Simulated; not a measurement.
# Ca4H4Br4, r2SCAN: a self-consistent calculation at fixed positions

Program: an electronic-structure code (development build), plane waves with its own PAW datasets. The cell is a slab in vacuum. It was generated, and needn't be a real material.

## Input

Lengths are in Å, energies in eV and positions fractional. Keys for the starting density, mixing and convergence are left out.

```yaml
crystal:
  lattice:
    - [5.526439, 0.0, 0.0]
    - [2.798698, 8.526095, 0.0]
    - [0.0, 0.0, 14.400877]
  atoms:
    - { symbol: Ca, position: [0.930062, 0.129625, 0.023465] }
    - { symbol: Ca, position: [0.486914, 0.014838, 0.203927] }
    - { symbol: Ca, position: [0.1044, 0.773236, 0.161062] }
    - { symbol: Ca, position: [0.65728, 0.646736, 0.33956] }
    - { symbol: H, position: [0.779938, 0.94322, 0.09363] }
    - { symbol: H, position: [0.346619, 0.821185, 0.275166] }
    - { symbol: H, position: [0.281528, 0.936688, 0.085871] }
    - { symbol: H, position: [0.813023, 0.836264, 0.265393] }
    - { symbol: Br, position: [0.705092, 0.597974, 0.123015] }
    - { symbol: Br, position: [0.256481, 0.478491, 0.298868] }
    - { symbol: Br, position: [0.364663, 0.272388, 0.069023] }
    - { symbol: Br, position: [0.895756, 0.178643, 0.243735] }
kpoints:
  mp_grid: { grid: [4, 2, 1], shift: [0.5, 0.0, 0.0] }
magnetization:
  spin_polarized: false
scf:
  occupations: { method: fermi_dirac }
  lower_state_search: "off"
hamiltonian:
  pseudopotentials: { kind: paw }
  xc: r2scan
basis:
  ecutwfc: 500
```

## Result

- Free energy: -18535.6992 eV per cell, -1544.6416 eV per atom (its zero depends on the PAW datasets)
- Energy extrapolated to zero smearing: -18535.6992 eV per cell
- Valence electrons: 72
- k-points at the start of the run: 4
- Spin: not polarised

Electrons near each atom are the smooth valence density's integral over a sphere (radii in Å: Ca 1.40, H 0.66, Br 1.40). The spheres may overlap, only waves up to 11 Å⁻¹ are summed, and the values aren't ionic charges.

| Atom | Electrons |
|---|---|
| Ca 1 | 8.27 |
| Ca 2 | 8.39 |
| Ca 3 | 8.40 |
| Ca 4 | 8.29 |
| H 5 | 0.67 |
| H 6 | 0.68 |
| H 7 | 0.66 |
| H 8 | 0.68 |
| Br 9 | 6.09 |
| Br 10 | 6.07 |
| Br 11 | 6.11 |
| Br 12 | 6.09 |

Long-wave Fourier components of the smooth valence density, as the integral over the cell of the density times exp(-iG·r), in electrons:

| h k l | d, Å | Re | Im |
|---|---|---|---|
| 0 0 1 | 14.401 | 23.0 | -51.2 |
| 0 1 0 | 8.526 | 4.18 | 2.01 |
| 0 1 1 | 7.337 | 17.8 | -8.73 |
| 0 1 -1 | 7.337 | 3.55 | -6.85 |
| 0 0 2 | 7.200 | -14.8 | -16.6 |
| 0 1 2 | 5.501 | 0.06 | -21.6 |
| 0 1 -2 | 5.501 | 2.95 | 0.63 |
| 1 1 0 | 5.264 | 1.31 | -2.55 |
| 1 0 0 | 5.251 | -0.10 | 3.31 |
| 1 1 1 | 4.944 | 3.62 | 4.18 |
| 1 1 -1 | 4.944 | 5.79 | 0.06 |
| 1 0 1 | 4.933 | 7.29 | 2.25 |
| 1 0 -1 | 4.933 | 4.18 | -4.04 |
| 0 0 3 | 4.800 | 3.16 | -0.77 |

This state isn't known to be the ground state.
